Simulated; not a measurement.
# Si4O8H4, r2SCAN: a self-consistent calculation at fixed positions

Program: an electronic-structure code (development build), plane waves with its own PAW datasets. The cell is a slab in vacuum. It was generated, and needn't be a real material.

## Input

Lengths are in Å, energies in eV and positions fractional. Keys for the starting density, mixing and convergence are left out.

```yaml
crystal:
  lattice:
    - [3.008108, 0.0, 0.0]
    - [-0.199668, 9.513424, 0.0]
    - [0.0, 0.0, 15.243327]
  atoms:
    - { symbol: Si, position: [0.759578, 0.363115, 0.061767] }
    - { symbol: Si, position: [0.236891, 0.156015, 0.221856] }
    - { symbol: Si, position: [0.732878, 0.877928, 0.18698] }
    - { symbol: Si, position: [0.248376, 0.645863, 0.030702] }
    - { symbol: O, position: [0.733594, 0.210687, 0.292018] }
    - { symbol: O, position: [0.238159, 0.309319, 0.138663] }
    - { symbol: O, position: [0.739071, 0.7077, 0.263332] }
    - { symbol: O, position: [0.216828, 0.818473, 0.109933] }
    - { symbol: O, position: [0.211707, 0.466305, 0.297758] }
    - { symbol: O, position: [0.727823, 0.065284, 0.135915] }
    - { symbol: O, position: [0.237409, 0.956448, 0.262216] }
    - { symbol: O, position: [0.753237, 0.562453, 0.105135] }
    - { symbol: H, position: [0.21549, 0.439082, 0.232607] }
    - { symbol: H, position: [0.762275, 0.073587, 0.064399] }
    - { symbol: H, position: [0.252376, 0.930463, 0.020436] }
    - { symbol: H, position: [0.743195, 0.588671, 0.171577] }
kpoints:
  mp_grid: { grid: [6, 2, 1], shift: [0.0, 0.5, 0.0] }
magnetization:
  spin_polarized: false
scf:
  occupations: { method: gaussian, width: 0.0766 }
  lower_state_search: "off"
hamiltonian:
  pseudopotentials: { kind: paw }
  xc: r2scan
basis:
  ecutwfc: 500
```

## Result

- Free energy: -7157.4390 eV per cell, -447.3399 eV per atom (its zero depends on the PAW datasets)
- Energy extrapolated to zero smearing: -7157.4248 eV per cell
- Valence electrons: 68
- k-points at the start of the run: 6
- Spin: not polarised

Electrons near each atom are the smooth valence density's integral over a sphere (radii in Å: Si 1.40, O 0.95, H 0.66). The spheres may overlap, only waves up to 11 Å⁻¹ are summed, and the values aren't ionic charges.

| Atom | Electrons |
|---|---|
| Si 1 | 3.32 |
| Si 2 | 3.85 |
| Si 3 | 3.86 |
| Si 4 | 3.10 |
| O 5 | 5.58 |
| O 6 | 5.73 |
| O 7 | 5.35 |
| O 8 | 5.67 |
| O 9 | 5.46 |
| O 10 | 5.81 |
| O 11 | 5.62 |
| O 12 | 5.86 |
| H 13 | 0.95 |
| H 14 | 0.75 |
| H 15 | 0.47 |
| H 16 | 0.84 |

Long-wave Fourier components of the smooth valence density, as its integral over the cell times exp(-iG·r), in electrons:

| h k l | d, Å | Re | Im |
|---|---|---|---|
| 0 0 1 | 15.243 | 24.0 | -51.3 |
| 0 1 0 | 9.513 | 0.11 | -0.04 |
| 0 1 1 | 8.071 | -2.24 | 0.69 |
| 0 1 -1 | 8.071 | 0.88 | 5.09 |
| 0 0 2 | 7.622 | -20.2 | -22.4 |
| 0 1 2 | 5.948 | -2.79 | 0.62 |
| 0 1 -2 | 5.948 | -6.82 | 5.19 |
| 0 0 3 | 5.081 | -3.18 | 1.74 |
| 0 2 0 | 4.757 | 0.26 | -0.03 |
| 0 2 1 | 4.541 | 0.22 | 0.34 |
| 0 2 -1 | 4.541 | 0.14 | 0.22 |
| 0 1 3 | 4.482 | -4.95 | 4.04 |
| 0 1 -3 | 4.482 | -6.39 | -3.72 |
| 0 2 2 | 4.035 | 1.37 | 0.34 |

This state isn't known to be the ground state.
